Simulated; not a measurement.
# C8Sc6Ir2, r2SCAN: a self-consistent calculation at fixed positions

Program: an electronic-structure code (development build), plane waves with its own PAW datasets. The cell is a slab in vacuum. It was generated, and needn't be a real material.

## Input

Lengths are in Å, energies in eV and positions fractional. Keys for the starting density, mixing and convergence are left out.

```yaml
crystal:
  lattice:
    - [5.60199, 0.0, 0.0]
    - [0.481319, -6.754194, 0.0]
    - [0.0, 0.0, 21.49009887]
  atoms:
    - { symbol: C, position: [0.990008, 0.360788, 0.45119349] }
    - { symbol: C, position: [0.185774, 0.412063, 0.48939395] }
    - { symbol: C, position: [0.243847, 0.986261, 0.54963642] }
    - { symbol: C, position: [0.046557, 0.931275, 0.51195669] }
    - { symbol: C, position: [0.435168, 0.761029, 0.39553099] }
    - { symbol: C, position: [0.634111, 0.813995, 0.43519591] }
    - { symbol: C, position: [0.805007, 0.584191, 0.60446901] }
    - { symbol: C, position: [0.59532, 0.527448, 0.56637873] }
    - { symbol: Sc, position: [0.050731, 0.687385, 0.42795874] }
    - { symbol: Sc, position: [0.188081, 0.663287, 0.57329716] }
    - { symbol: Sc, position: [0.567379, 0.488436, 0.45626627] }
    - { symbol: Sc, position: [0.659858, 0.853083, 0.54435213] }
    - { symbol: Sc, position: [0.937683, 0.265654, 0.56238631] }
    - { symbol: Sc, position: [0.288097, 0.080636, 0.44073727] }
    - { symbol: Ir, position: [0.796642, 0.093932, 0.44827483] }
    - { symbol: Ir, position: [0.442914, 0.253898, 0.55412239] }
kpoints:
  mp_grid: { grid: [3, 3, 1], shift: [0.0, 0.5, 0.0] }
magnetization:
  spin_polarized: false
scf:
  occupations: { method: fermi_dirac }
  lower_state_search: "off"
hamiltonian:
  pseudopotentials: { kind: paw }
  xc: r2scan
efield:
  axis: 3
  dipole_correction: true
basis:
  ecutwfc: 500
```

## Result

- Free energy: -38755.1629 eV per cell, -2422.1977 eV per atom (its zero depends on the PAW datasets)
- Energy extrapolated to zero smearing: -38755.0557 eV per cell
- Valence electrons: 132
- k-points at the start of the run: 5
- Spin: not polarised

Electrons near each atom are the smooth valence density's integral over a sphere (radii in Å: C 1.06, Sc 1.40, Ir 1.40). The spheres may overlap, only waves up to 11 Å⁻¹ are summed, and the values aren't ionic charges.

| Atom | Electrons |
|---|---|
| C 1 | 4.08 |
| C 2 | 4.13 |
| C 3 | 4.07 |
| C 4 | 4.14 |
| C 5 | 3.85 |
| C 6 | 4.03 |
| C 7 | 3.81 |
| C 8 | 4.01 |
| Sc 9 | 9.62 |
| Sc 10 | 9.64 |
| Sc 11 | 9.76 |
| Sc 12 | 9.76 |
| Sc 13 | 9.65 |
| Sc 14 | 9.68 |
| Ir 15 | 16.15 |
| Ir 16 | 16.16 |

Long-wave Fourier components of the smooth valence density, as its integral over the cell times exp(-iG·r), in electrons:

| h k l | d, Å | Re | Im |
|---|---|---|---|
| 0 0 1 | 21.490 | -121 | 0.64 |
| 0 0 2 | 10.745 | 92.0 | -1.00 |
| 0 0 3 | 7.163 | -52.9 | 0.91 |
| 0 1 0 | 6.754 | 3.75 | -7.32 |
| 0 1 1 | 6.443 | -1.03 | 2.35 |
| 0 1 -1 | 6.443 | -7.57 | 14.1 |
| 0 1 2 | 5.718 | 0.23 | -0.64 |
| 0 1 -2 | 5.718 | 10.9 | -19.8 |
| 1 0 0 | 5.588 | -3.40 | 2.82 |
| 1 0 1 | 5.408 | 4.58 | -4.32 |
| 1 0 -1 | 5.408 | 1.96 | -1.16 |
| 0 0 4 | 5.372 | 13.7 | -0.37 |
| 1 0 2 | 4.957 | -6.15 | 6.22 |
| 1 0 -2 | 4.957 | 0.23 | -1.07 |

This state isn't known to be the ground state.
